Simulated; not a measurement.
# Ge4Ag4Li8, r2SCAN: a self-consistent calculation at fixed positions

Program: an electronic-structure code (development build), plane waves with its own PAW datasets. The cell is disordered. It was generated, and needn't be a real material.

## Input

Lengths are in Å, energies in eV and positions fractional. Keys for the starting density, mixing and convergence are left out.

```yaml
crystal:
  lattice:
    - [6.448767, -0.527682, 0.55477]
    - [-0.184412, 5.78547, -1.462492]
    - [0.93205, 0.59507, 6.687707]
  atoms:
    - { symbol: Ge, position: [0.434682, 0.750718, 0.048747] }
    - { symbol: Ge, position: [0.182443, 0.462859, 0.193115] }
    - { symbol: Ge, position: [0.063347, 0.03799, 0.588417] }
    - { symbol: Ge, position: [0.938355, 0.663231, 0.457264] }
    - { symbol: Ag, position: [0.118199, 0.463627, 0.713745] }
    - { symbol: Ag, position: [0.865939, 0.230626, 0.385288] }
    - { symbol: Ag, position: [0.619265, 0.13232, 0.949876] }
    - { symbol: Ag, position: [0.454142, 0.124829, 0.611269] }
    - { symbol: Li, position: [0.692753, 0.825852, 0.275512] }
    - { symbol: Li, position: [0.861514, 0.491613, 0.064827] }
    - { symbol: Li, position: [0.261227, 0.084169, 0.242937] }
    - { symbol: Li, position: [0.687344, 0.479096, 0.721633] }
    - { symbol: Li, position: [0.537421, 0.398717, 0.325091] }
    - { symbol: Li, position: [0.88517, 0.820389, 0.867817] }
    - { symbol: Li, position: [0.14714, 0.147142, 0.928242] }
    - { symbol: Li, position: [0.321345, 0.727816, 0.454889] }
kpoints:
  mp_grid: { grid: [3, 3, 3], shift: [0.0, 0.5, 0.0] }
magnetization:
  spin_polarized: false
scf:
  occupations: { method: methfessel_paxton, width: 0.296 }
  lower_state_search: "off"
hamiltonian:
  pseudopotentials: { kind: paw }
  xc: r2scan
basis:
  ecutwfc: 500
```

## Result

- Free energy: -49266.5851 eV per cell, -3079.1616 eV per atom (its zero depends on the PAW datasets)
- Energy extrapolated to zero smearing: -49266.5834 eV per cell
- Valence electrons: 156
- k-points at the start of the run: 14
- Spin: not polarised

Electrons near each atom are the smooth valence density's integral over a sphere (radii in Å: Ge 1.40, Ag 1.40, Li 1.40). The spheres may overlap, only waves up to 11 Å⁻¹ are summed, and the values aren't ionic charges.

| Atom | Electrons |
|---|---|
| Ge 1 | 12.96 |
| Ge 2 | 13.26 |
| Ge 3 | 13.25 |
| Ge 4 | 13.25 |
| Ag 5 | 18.12 |
| Ag 6 | 18.31 |
| Ag 7 | 18.13 |
| Ag 8 | 18.20 |
| Li 9 | 2.90 |
| Li 10 | 2.94 |
| Li 11 | 3.07 |
| Li 12 | 2.91 |
| Li 13 | 2.81 |
| Li 14 | 2.87 |
| Li 15 | 2.98 |
| Li 16 | 3.14 |

Long-wave Fourier components of the smooth valence density, as the integral over the cell of the density times exp(-iG·r), in electrons:

| h k l | d, Å | Re | Im |
|---|---|---|---|
| 0 0 1 | 6.559 | -18.1 | 5.85 |
| 1 0 0 | 6.313 | 11.5 | -6.61 |
| 0 1 0 | 5.863 | 1.08 | -26.0 |
| 1 0 1 | 5.075 | -25.0 | -3.20 |
| 0 1 -1 | 4.704 | -11.9 | -0.60 |
| 1 -1 0 | 4.527 | -34.1 | 12.8 |
| 1 -1 1 | 4.249 | 7.02 | 20.7 |
| 1 0 -1 | 4.158 | -38.5 | 3.99 |
| 0 1 1 | 4.101 | 5.53 | 21.0 |
| 1 1 0 | 4.098 | -17.1 | 14.6 |
| 1 1 1 | 3.526 | -9.38 | -9.97 |
| 1 1 -1 | 3.426 | 12.6 | 17.7 |
| 1 -1 -1 | 3.358 | -23.6 | 20.2 |
| 0 0 2 | 3.280 | 13.8 | -9.91 |

This state isn't known to be the ground state.
